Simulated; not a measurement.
# Pr4Tl2, PBE: a self-consistent calculation at fixed positions

Program: an electronic-structure code (development build), plane waves with its own PAW datasets. The cell is a known structure type with other elements put in, at an estimated volume. It was generated, and needn't be a real material.

## Input

Lengths are in Å, energies in eV and positions fractional. Keys for the starting density, mixing and convergence are left out.

```yaml
crystal:
  lattice:
    - [2.71372929, 4.70031659, 0.0]
    - [-2.71372929, 4.70031659, 0.0]
    - [0.0, 0.0, 6.81068772]
  atoms:
    - { symbol: Pr, position: [0.0, 0.0, 0.0] }
    - { symbol: Pr, position: [0.0, 0.0, 0.5] }
    - { symbol: Pr, position: [0.3333, 0.3334, 0.75] }
    - { symbol: Pr, position: [0.6666, 0.6667, 0.25] }
    - { symbol: Tl, position: [0.3333, 0.3334, 0.25] }
    - { symbol: Tl, position: [0.6666, 0.6667, 0.75] }
kpoints:
  mp_grid: { grid: [4, 4, 3], shift: [0.0, 0.0, 0.5] }
magnetization:
  spin_polarized: true
scf:
  occupations: { method: methfessel_paxton, width: 0.0732 }
hamiltonian:
  pseudopotentials: { kind: paw }
  xc: pbe
basis:
  ecutwfc: 420
```

## Result

- Free energy: -50627.8992 eV per cell, -8437.9832 eV per atom (its zero depends on the PAW datasets)
- Energy extrapolated to zero smearing: -50627.8982 eV per cell
- Valence electrons: 78
- k-points at the start of the run: 26 (the crystal's symmetry wasn't imposed)
- Spin: collinear
- Total spin moment of the cell: about 10.3 μB

Electrons near each atom are the smooth valence density's integral over a sphere (radii in Å: Pr 1.40, Tl 1.40). The spheres may overlap, only waves up to 11 Å⁻¹ are summed, and the values aren't ionic charges. The spin moments are the program's own, from other spheres that don't overlap.

| Atom | Electrons | Spin moment, μB |
|---|---|---|
| Pr 1 | 10.51 | 2.45 |
| Pr 2 | 10.51 | 2.45 |
| Pr 3 | 10.52 | 2.25 |
| Pr 4 | 10.52 | 2.25 |
| Tl 5 | 11.48 | -0.04 |
| Tl 6 | 11.48 | -0.04 |

Long-wave Fourier components of the smooth valence density, as its integral over the cell times exp(-iG·r), in electrons:

| h k l | d, Å | Re | Im |
|---|---|---|---|
| 0 1 0 | 4.700 | -1.00 | 0.01 |
| 1 0 0 | 4.700 | -1.02 | -0.03 |
| 1 1 0 | 4.700 | -1.01 | -0.03 |
| 0 1 1 | 3.869 | -2.07 | 0.00 |
| 0 1 -1 | 3.869 | 2.07 | 0.00 |
| 1 0 1 | 3.869 | -2.09 | 0.02 |
| 1 0 -1 | 3.869 | 2.09 | -0.02 |
| 1 1 1 | 3.869 | 2.09 | -0.03 |
| 1 1 -1 | 3.869 | -2.09 | 0.02 |
| 0 0 2 | 3.405 | -15.8 | 0.00 |
| 0 1 2 | 2.758 | 21.0 | 0.00 |
| 0 1 -2 | 2.758 | 21.0 | 0.00 |
| 1 0 2 | 2.758 | 21.0 | 0.00 |
| 1 0 -2 | 2.758 | 21.0 | 0.00 |

This state isn't known to be the ground state. An open f shell has many self-consistent states, and a run often ends in a higher one.
